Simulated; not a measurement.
# NiMn3N, ωPBEh: a self-consistent calculation at fixed positions

Program: an electronic-structure code (development build), plane waves with its own PAW datasets. The cell is strained, with displaced atoms. It was generated, and needn't be a real material.

## Input

Lengths are in Å, energies in eV and positions fractional. Keys for the starting density, mixing and convergence are left out.

```yaml
crystal:
  lattice:
    - [3.818805, 0.019938, -0.005262]
    - [0.019938, 3.798652, 0.01431]
    - [-0.005262, 0.01431, 3.791934]
  atoms:
    - { symbol: Ni, position: [0.996283, 0.992357, 0.028164], spin: 2.0 }
    - { symbol: Mn, position: [0.035217, 0.536373, 0.50911], spin: -4.5 }
    - { symbol: Mn, position: [0.512886, 0.998916, 0.459037], spin: 4.5 }
    - { symbol: Mn, position: [0.529326, 0.498817, 0.050357], spin: -4.5 }
    - { symbol: "N", position: [0.495518, 0.553059, 0.531406] }
kpoints:
  mp_grid: { grid: [5, 5, 5], shift: [0, 0, 0] }
magnetization:
  spin_polarized: true
scf:
  occupations: { method: methfessel_paxton, width: 0.0125 }
hamiltonian:
  pseudopotentials: { kind: paw }
  xc: wpbeh
basis:
  ecutwfc: 420
```

## Result

- Free energy: -17917.7022 eV per cell, -3583.5404 eV per atom (its zero depends on the PAW datasets)
- Energy extrapolated to zero smearing: -17917.7022 eV per cell
- Valence electrons: 68
- k-points at the start of the run: 63
- Spin: collinear
- Total spin moment of the cell: about -3.5 μB

Electrons near each atom are the smooth valence density's integral over a sphere (radii in Å: Ni 1.38, Mn 1.40, N 1.02). The spheres may overlap, only waves up to 11 Å⁻¹ are summed, and the values aren't ionic charges. The spin moments are the program's own, from other spheres that don't overlap.

| Atom | Electrons | Spin moment, μB |
|---|---|---|
| Ni 1 | 17.83 | -0.26 |
| Mn 2 | 15.23 | -2.98 |
| Mn 3 | 15.33 | 2.97 |
| Mn 4 | 15.19 | -3.04 |
| N 5 | 5.52 | 0.03 |

Long-wave Fourier components of the smooth valence density, as the integral over the cell of the density times exp(-iG·r), in electrons:

| h k l | d, Å | Re | Im |
|---|---|---|---|
| 1 0 0 | 3.819 | -0.57 | 0.76 |
| 0 1 0 | 3.798 | -0.05 | 4.69 |
| 0 0 1 | 3.792 | -0.84 | -7.90 |
| 1 1 0 | 2.707 | 7.06 | 3.24 |
| 1 0 -1 | 2.695 | 5.69 | 0.41 |
| 0 1 1 | 2.694 | 6.23 | -5.59 |
| 1 0 1 | 2.687 | 7.59 | 6.53 |
| 1 -1 0 | 2.679 | 6.02 | -0.23 |
| 0 1 -1 | 2.674 | 6.66 | 0.12 |
| 1 1 1 | 2.207 | 31.6 | -6.40 |
| 1 1 -1 | 2.200 | 31.9 | -1.60 |
| 1 -1 -1 | 2.196 | 33.1 | -0.83 |
| 1 -1 1 | 2.180 | 31.8 | -5.69 |
| 2 0 0 | 1.909 | 32.3 | -6.20 |

This state isn't known to be the ground state.
